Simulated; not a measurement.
# O2NaCu, HSE06: a self-consistent calculation at fixed positions

Program: an electronic-structure code (development build), plane waves with its own PAW datasets. The cell matches entry 1527508 of the Crystallography Open Database, at 1.013 times its volume per atom.

## Input

Lengths are in Å, energies in eV and positions fractional. Keys for the starting density, mixing and convergence are left out.

```yaml
crystal:
  lattice:
    - [2.760027, 0.0, 0.0]
    - [1.379652, 5.26908, 0.0]
    - [1.378527, -0.033717, 3.190754]
  atoms:
    - { symbol: O, position: [0.425, 0.23, 0.92] }
    - { symbol: O, position: [0.575, 0.77, 0.08] }
    - { symbol: Na, position: [0.0, 0.5, 0.5] }
    - { symbol: Cu, position: [0.0, 0.0, 0.0], spin: 1.0 }
kpoints:
  mp_grid: { grid: [4, 2, 3], shift: [0, 0, 0] }
magnetization:
  spin_polarized: true
scf:
  occupations: { method: fermi_dirac, width: 0.0402 }
hamiltonian:
  pseudopotentials: { kind: paw }
  xc: hse06
basis:
  ecutwfc: 420
```

## Result

The hybrid ran on the mesh above. Its free energy and density were then corrected to a 7×4×6 mesh, by adding the change that a PBE run showed between the two meshes.

- Free energy: -9243.8283 eV per cell, -2310.9571 eV per atom (its zero depends on the PAW datasets)
- Valence electrons: 40
- k-points at the start of the run: 14
- Spin: collinear, with every site's spin moment under 0.01 μB

Electrons near each atom are the smooth valence density's integral over a sphere (radii in Å: O 0.95, Na 1.40, Cu 1.40). The spheres may overlap, only waves up to 11 Å⁻¹ are summed, and the values aren't ionic charges.

| Atom | Electrons |
|---|---|
| O 1 | 5.66 |
| O 2 | 5.66 |
| Na 3 | 8.45 |
| Cu 4 | 19.62 |

Long-wave Fourier components of the smooth valence density, as its integral over the cell times exp(-iG·r), in electrons:

| h k l | d, Å | Re | Im |
|---|---|---|---|
| 0 1 0 | 5.269 | 10.5 | 0.00 |
| 0 0 1 | 3.191 | 16.1 | 0.00 |
| 0 1 -1 | 2.742 | 17.1 | 0.00 |
| 0 1 1 | 2.717 | 24.9 | 0.00 |
| 0 2 0 | 2.634 | 11.8 | 0.00 |
| 1 1 0 | 2.466 | 2.59 | 0.00 |
| 1 0 1 | 2.465 | 2.59 | 0.00 |
| 1 0 0 | 2.461 | 12.3 | 0.00 |
| 1 1 1 | 2.460 | 12.3 | 0.00 |
| 1 2 0 | 2.059 | 21.9 | 0.00 |
| 1 -1 1 | 2.059 | 21.9 | 0.00 |
| 1 -1 0 | 2.051 | 8.28 | 0.00 |
| 1 2 1 | 2.050 | 8.27 | 0.00 |
| 0 2 -1 | 2.042 | 0.17 | 0.00 |

This state isn't known to be the ground state.
